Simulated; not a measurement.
# Ba3Ag2Sb4, r2SCAN: a self-consistent calculation at fixed positions

Program: an electronic-structure code (development build), plane waves with its own PAW datasets. The cell is a known structure type with other elements put in, then strained and with its atoms displaced. It was generated, and needn't be a real material.

## Input

Lengths are in Å, energies in eV and positions fractional. Keys for the starting density, mixing and convergence are left out.

```yaml
crystal:
  lattice:
    - [0.046721, 4.919164, -0.072714]
    - [9.086485, -2.373987, -0.197376]
    - [3.154037, 0.134148, -7.147581]
  atoms:
    - { symbol: Ba, position: [0.143582, 0.289463, 0.407506] }
    - { symbol: Ba, position: [0.848414, 0.721864, 0.590169] }
    - { symbol: Ba, position: [0.991306, 0.985543, 0.006179] }
    - { symbol: Ag, position: [0.336014, 0.66352, 0.972537] }
    - { symbol: Ag, position: [0.661644, 0.326155, 0.031801] }
    - { symbol: Sb, position: [0.220353, 0.422922, 0.808071] }
    - { symbol: Sb, position: [0.798676, 0.5884, 0.195283] }
    - { symbol: Sb, position: [0.467967, 0.990612, 0.702289] }
    - { symbol: Sb, position: [0.500015, 0.010865, 0.320251] }
kpoints:
  mp_grid: { grid: [4, 3, 3], shift: [0.5, 0.5, 0.5] }
magnetization:
  spin_polarized: false
scf:
  occupations: { method: methfessel_paxton, width: 0.1595 }
  lower_state_search: "off"
hamiltonian:
  pseudopotentials: { kind: paw }
  xc: r2scan
basis:
  ecutwfc: 500
```

## Result

- Free energy: -59104.5978 eV per cell, -6567.1775 eV per atom (its zero depends on the PAW datasets)
- Energy extrapolated to zero smearing: -59104.5985 eV per cell
- Valence electrons: 128
- k-points at the start of the run: 18
- Spin: not polarised

Electrons near each atom are the smooth valence density's integral over a sphere (radii in Å: Ba 1.40, Ag 1.40, Sb 1.40). The spheres may overlap, only waves up to 11 Å⁻¹ are summed, and the values aren't ionic charges.

| Atom | Electrons |
|---|---|
| Ba 1 | 7.33 |
| Ba 2 | 7.34 |
| Ba 3 | 7.39 |
| Ag 4 | 18.01 |
| Ag 5 | 17.99 |
| Sb 6 | 13.09 |
| Sb 7 | 13.12 |
| Sb 8 | 13.16 |
| Sb 9 | 13.15 |

Long-wave Fourier components of the smooth valence density, as its integral over the cell times exp(-iG·r), in electrons:

| h k l | d, Å | Re | Im |
|---|---|---|---|
| 0 1 0 | 8.240 | -9.13 | 1.05 |
| 0 0 1 | 7.062 | 28.7 | -0.29 |
| 0 1 1 | 7.052 | -27.0 | 0.81 |
| 1 0 0 | 4.718 | -20.9 | -2.31 |
| 1 -1 0 | 4.705 | -18.6 | -2.00 |
| 0 1 -1 | 4.497 | -20.8 | -0.10 |
| 0 2 1 | 4.489 | -19.7 | 1.60 |
| 1 0 1 | 4.227 | 17.0 | -1.45 |
| 0 2 0 | 4.120 | 12.9 | -0.39 |
| 1 -1 -1 | 4.098 | 14.7 | 0.55 |
| 0 1 2 | 3.905 | -3.52 | 0.80 |
| 1 1 1 | 3.766 | 30.1 | 3.57 |
| 1 -1 1 | 3.756 | -23.8 | 1.14 |
| 1 0 -1 | 3.676 | -26.8 | 1.83 |

This state isn't known to be the ground state.
